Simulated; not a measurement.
# K2CoCl4, a composed functional: a self-consistent calculation at fixed positions

Program: an electronic-structure code (development build), plane waves with its own PAW datasets. The cell is a known structure type with other elements put in, at an estimated volume. It was generated, and needn't be a real material.

## Input

Lengths are in Å, energies in eV and positions fractional. Keys for the starting density, mixing and convergence are left out.

```yaml
crystal:
  lattice:
    - [6.99778158, 0.0, 0.0]
    - [0.0, 6.99778158, 0.0]
    - [0.0, 0.0, 4.07541248]
  atoms:
    - { symbol: K, position: [0.0, 0.5, 0.5] }
    - { symbol: K, position: [0.5, 0.0, 0.5] }
    - { symbol: Co, position: [0.0, 0.0, 0.0] }
    - { symbol: Cl, position: [0.23, 0.23, 0.0] }
    - { symbol: Cl, position: [0.77, 0.23, 0.0] }
    - { symbol: Cl, position: [0.77, 0.77, 0.0] }
    - { symbol: Cl, position: [0.23, 0.77, 0.0] }
kpoints:
  mp_grid: { grid: [3, 3, 5], shift: [0.5, 0.5, 0.0] }
magnetization:
  spin_polarized: false
scf:
  occupations: { method: fermi_dirac }
  lower_state_search: "off"
hamiltonian:
  pseudopotentials: { kind: paw }
  xc: { exchange: { pbe: 0.51, b88: 0.49 }, correlation: lda }
basis:
  ecutwfc: 420
```

## Result

- Free energy: -12688.0656 eV per cell, -1812.5808 eV per atom (its zero depends on the PAW datasets)
- Energy extrapolated to zero smearing: -12687.9418 eV per cell
- Valence electrons: 63
- k-points at the start of the run: 9
- Spin: not polarised

Electrons near each atom are the smooth valence density's integral over a sphere (radii in Å: K 1.40, Co 1.39, Cl 1.28). The spheres may overlap, only waves up to 11 Å⁻¹ are summed, and the values aren't ionic charges.

| Atom | Electrons |
|---|---|
| K 1 | 7.83 |
| K 2 | 7.83 |
| Co 3 | 16.54 |
| Cl 4 | 6.26 |
| Cl 5 | 6.26 |
| Cl 6 | 6.26 |
| Cl 7 | 6.26 |

Long-wave Fourier components of the smooth valence density, as the integral over the cell of the density times exp(-iG·r), in electrons:

| h k l | d, Å | Re | Im |
|---|---|---|---|
| 0 1 0 | 6.998 | 19.0 | 0.00 |
| 1 0 0 | 6.998 | 19.0 | 0.00 |
| 1 1 0 | 4.948 | 1.35 | 0.00 |
| 1 -1 0 | 4.948 | 1.35 | 0.00 |
| 0 0 1 | 4.075 | 21.2 | 0.00 |
| 0 1 1 | 3.522 | 15.6 | 0.00 |
| 0 1 -1 | 3.522 | 15.6 | 0.00 |
| 1 0 1 | 3.522 | 15.6 | 0.00 |
| 1 0 -1 | 3.522 | 15.6 | 0.00 |
| 0 2 0 | 3.499 | 8.21 | 0.00 |
| 2 0 0 | 3.499 | 8.21 | 0.00 |
| 1 1 1 | 3.146 | 23.6 | 0.00 |
| 1 1 -1 | 3.146 | 23.6 | 0.00 |
| 1 -1 1 | 3.146 | 23.6 | 0.00 |

This state isn't known to be the ground state. Spin polarisation was switched off, and a magnetic state may lie much lower.
